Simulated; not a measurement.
# Tl3S3Ge, PBE: a self-consistent calculation at fixed positions

Program: an electronic-structure code (development build), plane waves with its own PAW datasets. The cell is a known structure type with other elements put in, at an estimated volume. It was generated, and needn't be a real material.

## Input

Lengths are in Å, energies in eV and positions fractional. Keys for the starting density, mixing and convergence are left out.

```yaml
crystal:
  lattice:
    - [4.715555, 2.722524, 2.25952]
    - [-4.715555, 2.722524, 2.25952]
    - [0.0, -5.445057, 2.25952]
  atoms:
    - { symbol: Tl, position: [0.2052, 0.2052, 0.5896] }
    - { symbol: Tl, position: [0.5896, 0.2052, 0.2052] }
    - { symbol: Tl, position: [0.2052, 0.5896, 0.2052] }
    - { symbol: S, position: [0.6532, 0.6532, 0.0376] }
    - { symbol: S, position: [0.0376, 0.6532, 0.6532] }
    - { symbol: S, position: [0.6532, 0.0376, 0.6532] }
    - { symbol: Ge, position: [0.745, 0.745, 0.745] }
kpoints:
  mp_grid: { grid: [4, 4, 4], shift: [0.5, 0.5, 0.5] }
magnetization:
  spin_polarized: false
scf:
  occupations: { method: gaussian, width: 0.0263 }
  lower_state_search: "off"
hamiltonian:
  pseudopotentials: { kind: paw }
  xc: pbe
basis:
  ecutwfc: 420
```

## Result

- Free energy: -41334.5134 eV per cell, -5904.9305 eV per atom (its zero depends on the PAW datasets)
- Energy extrapolated to zero smearing: -41334.5119 eV per cell
- Valence electrons: 71
- k-points at the start of the run: 10
- Spin: not polarised

Electrons near each atom are the smooth valence density's integral over a sphere (radii in Å: Tl 1.40, S 1.32, Ge 1.40). The spheres may overlap, only waves up to 11 Å⁻¹ are summed, and the values aren't ionic charges.

| Atom | Electrons |
|---|---|
| Tl 1 | 11.19 |
| Tl 2 | 11.19 |
| Tl 3 | 11.19 |
| S 4 | 5.39 |
| S 5 | 5.39 |
| S 6 | 5.39 |
| Ge 7 | 13.56 |

Long-wave Fourier components of the smooth valence density, as its integral over the cell times exp(-iG·r), in electrons:

| h k l | d, Å | Re | Im |
|---|---|---|---|
| 0 0 1 | 5.216 | -4.10 | 4.30 |
| 0 1 0 | 5.216 | -4.10 | 4.30 |
| 1 0 0 | 5.216 | -4.10 | 4.30 |
| 0 1 -1 | 4.716 | 4.61 | 0.00 |
| 1 0 -1 | 4.716 | 4.61 | 0.00 |
| 1 -1 0 | 4.716 | 4.61 | 0.00 |
| 1 1 -1 | 3.498 | -4.44 | 21.2 |
| 1 -1 1 | 3.498 | -4.44 | 21.2 |
| 1 -1 -1 | 3.498 | -4.44 | -21.2 |
| 0 1 1 | 3.131 | -15.0 | 12.0 |
| 1 0 1 | 3.131 | -15.0 | 12.0 |
| 1 1 0 | 3.131 | -15.0 | 12.0 |
| 0 1 -2 | 2.809 | 6.90 | -8.29 |
| 1 0 -2 | 2.809 | 6.90 | -8.29 |

This state isn't known to be the ground state.
